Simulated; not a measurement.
# Cu2S4, a composed functional: a self-consistent calculation at fixed positions

Program: an electronic-structure code (development build), plane waves with its own PAW datasets. The cell is a known structure type with other elements put in, at an estimated volume. It was generated, and needn't be a real material.

## Input

Lengths are in Å, energies in eV and positions fractional. Keys for the starting density, mixing and convergence are left out.

```yaml
crystal:
  lattice:
    - [3.36276915, 0.0, 0.0]
    - [0.0, 4.43047408, 0.0]
    - [0.0, 0.0, 5.37843506]
  atoms:
    - { symbol: Cu, position: [0.0, 0.0, 0.0] }
    - { symbol: Cu, position: [0.5, 0.5, 0.5] }
    - { symbol: S, position: [0.0, 0.203, 0.375] }
    - { symbol: S, position: [0.5, 0.297, 0.875] }
    - { symbol: S, position: [0.0, 0.797, 0.625] }
    - { symbol: S, position: [0.5, 0.703, 0.125] }
kpoints:
  mp_grid: { grid: [5, 4, 4], shift: [0.5, 0.0, 0.0] }
magnetization:
  spin_polarized: false
scf:
  occupations: { method: fermi_dirac, width: 0.1211 }
  lower_state_search: "off"
hamiltonian:
  pseudopotentials: { kind: paw }
  xc: { exchange: { slater: 0.58, b88: 0.42 }, correlation: lda }
basis:
  ecutwfc: 420
```

## Result

- Free energy: -16768.8239 eV per cell, -2794.8040 eV per atom (its zero depends on the PAW datasets)
- Energy extrapolated to zero smearing: -16768.7541 eV per cell
- Valence electrons: 62
- k-points at the start of the run: 27
- Spin: not polarised

Electrons near each atom are the smooth valence density's integral over a sphere (radii in Å: Cu 1.40, S 1.32). The spheres may overlap, only waves up to 11 Å⁻¹ are summed, and the values aren't ionic charges.

| Atom | Electrons |
|---|---|
| Cu 1 | 19.54 |
| Cu 2 | 19.54 |
| S 3 | 5.56 |
| S 4 | 5.56 |
| S 5 | 5.56 |
| S 6 | 5.56 |

Long-wave Fourier components of the smooth valence density, as its integral over the cell times exp(-iG·r), in electrons:

| h k l | d, Å | Re | Im |
|---|---|---|---|
| 0 1 1 | 3.420 | 28.1 | 0.00 |
| 0 1 -1 | 3.420 | 28.1 | 0.00 |
| 1 0 1 | 2.851 | 21.8 | 0.00 |
| 1 0 -1 | 2.851 | 21.8 | 0.00 |
| 0 0 2 | 2.689 | 27.6 | 0.00 |
| 1 1 0 | 2.679 | 29.9 | 0.00 |
| 1 -1 0 | 2.679 | 29.9 | 0.00 |
| 1 1 1 | 2.398 | -4.26 | 0.00 |
| 1 1 -1 | 2.398 | 4.26 | 0.00 |
| 1 -1 1 | 2.398 | 4.26 | 0.00 |
| 1 -1 -1 | 2.398 | -4.26 | 0.00 |
| 0 1 2 | 2.299 | 5.52 | 0.00 |
| 0 1 -2 | 2.299 | -5.52 | 0.00 |
| 0 2 0 | 2.215 | 20.1 | 0.00 |

This state isn't known to be the ground state.
